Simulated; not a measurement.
# O2BrIr2, r2SCAN: a self-consistent calculation at fixed positions

Program: an electronic-structure code (development build), plane waves with its own PAW datasets. The cell is a known structure type with other elements put in, then strained and with its atoms displaced. It was generated, and needn't be a real material.

## Input

Lengths are in Å, energies in eV and positions fractional. Keys for the starting density, mixing and convergence are left out.

```yaml
crystal:
  lattice:
    - [0.001199, 3.497069, 0.002347]
    - [3.509765, 0.001199, -0.00151]
    - [1.75787, 1.745421, -5.526417]
  atoms:
    - { symbol: O, position: [0.252155, 0.730911, 0.474955] }
    - { symbol: O, position: [0.768988, 0.243869, 0.497138] }
    - { symbol: Br, position: [0.982434, 0.028189, 0.00691] }
    - { symbol: Ir, position: [0.329494, 0.336805, 0.293909] }
    - { symbol: Ir, position: [0.675049, 0.655357, 0.674597] }
kpoints:
  mp_grid: { grid: [5, 5, 3], shift: [0.0, 0.5, 0.0] }
magnetization:
  spin_polarized: false
scf:
  occupations: { method: methfessel_paxton, width: 0.0345 }
  lower_state_search: "off"
hamiltonian:
  pseudopotentials: { kind: paw }
  xc: r2scan
basis:
  ecutwfc: 500
```

## Result

- Free energy: -27818.8122 eV per cell, -5563.7624 eV per atom (its zero depends on the PAW datasets)
- Energy extrapolated to zero smearing: -27818.8122 eV per cell
- Valence electrons: 53
- k-points at the start of the run: 38
- Spin: not polarised

Electrons near each atom are the smooth valence density's integral over a sphere (radii in Å: O 0.95, Br 1.40, Ir 1.40). The spheres may overlap, only waves up to 11 Å⁻¹ are summed, and the values aren't ionic charges.

| Atom | Electrons |
|---|---|
| O 1 | 5.77 |
| O 2 | 5.79 |
| Br 3 | 6.14 |
| Ir 4 | 16.16 |
| Ir 5 | 16.11 |

Long-wave Fourier components of the smooth valence density, as its integral over the cell times exp(-iG·r), in electrons:

| h k l | d, Å | Re | Im |
|---|---|---|---|
| 0 0 1 | 5.527 | -15.8 | -2.22 |
| 0 1 1 | 3.346 | -8.38 | -2.14 |
| 0 1 0 | 3.344 | -8.82 | -0.91 |
| 1 0 0 | 3.336 | -6.30 | 0.48 |
| 1 0 1 | 3.333 | -11.9 | -1.01 |
| 0 0 2 | 2.763 | -2.56 | -1.38 |
| 0 1 2 | 2.542 | 16.2 | 2.70 |
| 0 1 -1 | 2.540 | 17.9 | -1.46 |
| 1 0 -1 | 2.538 | 18.4 | -1.60 |
| 1 0 2 | 2.535 | 18.6 | 3.03 |
| 1 1 1 | 2.478 | 10.3 | 0.80 |
| 1 -1 0 | 2.476 | 10.4 | 1.00 |
| 1 1 0 | 2.261 | 1.14 | -0.07 |
| 1 -1 -1 | 2.261 | 1.66 | -0.26 |

This state isn't known to be the ground state.
